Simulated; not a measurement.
# CaAl2Ge2, r2SCAN: a self-consistent calculation at fixed positions

Program: an electronic-structure code (development build), plane waves with its own PAW datasets. The cell is strained, with displaced atoms. It was generated, and needn't be a real material.

## Input

Lengths are in Å, energies in eV and positions fractional. Keys for the starting density, mixing and convergence are left out.

```yaml
crystal:
  lattice:
    - [4.188043, 0.168407, 0.086949]
    - [-1.948177, 3.543077, -0.008129]
    - [0.149431, 0.070142, 7.150825]
  atoms:
    - { symbol: Ca, position: [0.000394, 0.997835, 0.036697] }
    - { symbol: Al, position: [0.329611, 0.642712, 0.616168] }
    - { symbol: Al, position: [0.706733, 0.38695, 0.367859] }
    - { symbol: Ge, position: [0.385174, 0.715296, 0.249882] }
    - { symbol: Ge, position: [0.68542, 0.396146, 0.734558] }
kpoints:
  mp_grid: { grid: [5, 5, 3], shift: [0.0, 0.0, 0.0] }
magnetization:
  spin_polarized: false
scf:
  occupations: { method: fermi_dirac, width: 0.0128 }
  lower_state_search: "off"
hamiltonian:
  pseudopotentials: { kind: paw }
  xc: r2scan
basis:
  ecutwfc: 500
```

## Result

- Free energy: -11509.8406 eV per cell, -2301.9681 eV per atom (its zero depends on the PAW datasets)
- Energy extrapolated to zero smearing: -11509.8401 eV per cell
- Valence electrons: 44
- k-points at the start of the run: 38
- Spin: not polarised

Electrons near each atom are the smooth valence density's integral over a sphere (radii in Å: Ca 1.40, Al 1.40, Ge 1.40). The spheres may overlap, only waves up to 11 Å⁻¹ are summed, and the values aren't ionic charges.

| Atom | Electrons |
|---|---|
| Ca 1 | 8.48 |
| Al 2 | 2.12 |
| Al 3 | 2.14 |
| Ge 4 | 13.30 |
| Ge 5 | 13.17 |

Long-wave Fourier components of the smooth valence density, as its integral over the cell times exp(-iG·r), in electrons:

| h k l | d, Å | Re | Im |
|---|---|---|---|
| 0 0 1 | 7.145 | 4.06 | -2.19 |
| 1 0 0 | 3.748 | -6.76 | 2.92 |
| 0 1 0 | 3.618 | -5.72 | 4.24 |
| 0 0 2 | 3.573 | -15.5 | -4.98 |
| 1 -1 0 | 3.498 | -2.07 | -1.08 |
| 1 0 1 | 3.383 | -8.71 | 1.29 |
| 1 0 -1 | 3.259 | 21.8 | -3.17 |
| 0 1 1 | 3.250 | 22.7 | -6.52 |
| 0 1 -1 | 3.206 | -8.29 | 7.68 |
| 1 -1 1 | 3.174 | 24.0 | 1.96 |
| 1 -1 -1 | 3.110 | -11.5 | -0.29 |
| 1 0 2 | 2.647 | 15.9 | -3.72 |
| 0 1 2 | 2.564 | 12.3 | -4.12 |
| 1 -1 2 | 2.532 | 9.16 | -1.16 |

This state isn't known to be the ground state.
